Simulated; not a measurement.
# Be2Pd4, a composed functional: a self-consistent calculation at fixed positions

Program: an electronic-structure code (development build), plane waves with its own PAW datasets. The cell is a known structure type with other elements put in, at an estimated volume. It was generated, and needn't be a real material.

## Input

Lengths are in Å, energies in eV and positions fractional. Keys for the starting density, mixing and convergence are left out.

```yaml
crystal:
  lattice:
    - [0.0, 3.436483, 3.436483]
    - [3.436483, 0.0, 3.436483]
    - [3.436483, 3.436483, 0.0]
  atoms:
    - { symbol: Be, position: [0.0, 0.0, 0.0] }
    - { symbol: Be, position: [0.25, 0.25, 0.25] }
    - { symbol: Pd, position: [0.625, 0.625, 0.625] }
    - { symbol: Pd, position: [0.125, 0.625, 0.625] }
    - { symbol: Pd, position: [0.625, 0.625, 0.125] }
    - { symbol: Pd, position: [0.625, 0.125, 0.625] }
kpoints:
  mp_grid: { grid: [5, 5, 5], shift: [0.0, 0.0, 0.0] }
magnetization:
  spin_polarized: false
scf:
  occupations: { method: tetrahedron }
  lower_state_search: "off"
hamiltonian:
  pseudopotentials: { kind: paw }
  xc: { exchange: r2scan, correlation: pbe }
basis:
  ecutwfc: 500
```

## Result

- Free energy: -28124.2874 eV per cell, -4687.3812 eV per atom (its zero depends on the PAW datasets)
- Valence electrons: 76
- k-points at the start of the run: 10
- Spin: not polarised

Electrons near each atom are the smooth valence density's integral over a sphere (radii in Å: Be 1.31, Pd 1.40). The spheres may overlap, only waves up to 11 Å⁻¹ are summed, and the values aren't ionic charges.

| Atom | Electrons |
|---|---|
| Be 1 | 1.35 |
| Be 2 | 1.35 |
| Pd 3 | 17.89 |
| Pd 4 | 17.89 |
| Pd 5 | 17.89 |
| Pd 6 | 17.89 |

Long-wave Fourier components of the smooth valence density, as its integral over the cell times exp(-iG·r), in electrons:

| h k l | d, Å | Re | Im |
|---|---|---|---|
| 1 1 1 | 3.968 | -18.8 | -18.8 |
| 0 0 1 | 3.968 | -18.8 | 18.8 |
| 0 1 0 | 3.968 | -18.8 | 18.8 |
| 1 0 0 | 3.968 | -18.8 | 18.8 |
| 1 1 2 | 2.430 | 0.21 | 0.00 |
| 1 2 1 | 2.430 | 0.21 | 0.00 |
| 1 -1 0 | 2.430 | 0.21 | 0.00 |
| 2 1 1 | 2.430 | 0.21 | 0.00 |
| 0 1 -1 | 2.430 | 0.21 | 0.00 |
| 1 0 -1 | 2.430 | 0.21 | 0.00 |
| 0 2 1 | 2.072 | 11.0 | 11.0 |
| 1 2 2 | 2.072 | 11.0 | -11.0 |
| 2 0 1 | 2.072 | 11.0 | 11.0 |
| 2 1 2 | 2.072 | 11.0 | -11.0 |

This state isn't known to be the ground state.
